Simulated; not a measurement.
# Lu2Au2Sn2, r2SCAN: a self-consistent calculation at fixed positions

Program: an electronic-structure code (development build), plane waves with its own PAW datasets. The cell is a known structure type with other elements put in, at an estimated volume. It was generated, and needn't be a real material.

## Input

Lengths are in Å, energies in eV and positions fractional. Keys for the starting density, mixing and convergence are left out.

```yaml
crystal:
  lattice:
    - [2.480183, 4.295802, 0.0]
    - [-2.480183, 4.295802, 0.0]
    - [0.0, 0.0, 6.411265]
  atoms:
    - { symbol: Lu, position: [0.0, 0.0, 0.0] }
    - { symbol: Lu, position: [0.0, 0.0, 0.5] }
    - { symbol: Au, position: [0.3333, 0.3334, 0.25] }
    - { symbol: Au, position: [0.6666, 0.6667, 0.75] }
    - { symbol: Sn, position: [0.6667, 0.6666, 0.25] }
    - { symbol: Sn, position: [0.3334, 0.3333, 0.75] }
kpoints:
  mp_grid: { grid: [4, 4, 3], shift: [0.0, 0.0, 0.0] }
magnetization:
  spin_polarized: false
scf:
  occupations: { method: fermi_dirac }
  lower_state_search: "off"
hamiltonian:
  pseudopotentials: { kind: paw }
  xc: r2scan
basis:
  ecutwfc: 500
```

## Result

- Free energy: -67895.3887 eV per cell, -11315.8981 eV per atom (its zero depends on the PAW datasets)
- Energy extrapolated to zero smearing: -67895.3280 eV per cell
- Valence electrons: 116
- k-points at the start of the run: 14
- Spin: not polarised

Electrons near each atom are the smooth valence density's integral over a sphere (radii in Å: Lu 1.40, Au 1.40, Sn 1.40). The spheres may overlap, only waves up to 11 Å⁻¹ are summed, and the values aren't ionic charges.

| Atom | Electrons |
|---|---|
| Lu 1 | 22.80 |
| Lu 2 | 22.80 |
| Au 3 | 17.89 |
| Au 4 | 17.89 |
| Sn 5 | 12.30 |
| Sn 6 | 12.30 |

Long-wave Fourier components of the smooth valence density, as the integral over the cell of the density times exp(-iG·r), in electrons:

| h k l | d, Å | Re | Im |
|---|---|---|---|
| 0 1 0 | 4.296 | 15.2 | 0.00 |
| 1 0 0 | 4.296 | 15.2 | 0.00 |
| 1 1 0 | 4.296 | 15.2 | 0.00 |
| 0 1 1 | 3.569 | -7.07 | 0.01 |
| 0 1 -1 | 3.569 | 7.07 | -0.01 |
| 1 0 1 | 3.569 | -7.07 | -0.01 |
| 1 0 -1 | 3.569 | 7.07 | 0.01 |
| 1 1 1 | 3.569 | 7.07 | 0.00 |
| 1 1 -1 | 3.569 | -7.07 | 0.00 |
| 0 0 2 | 3.206 | -6.67 | 0.00 |
| 0 1 2 | 2.569 | 47.9 | 0.00 |
| 0 1 -2 | 2.569 | 47.9 | 0.00 |
| 1 0 2 | 2.569 | 47.9 | 0.00 |
| 1 0 -2 | 2.569 | 47.9 | 0.00 |

This state isn't known to be the ground state.
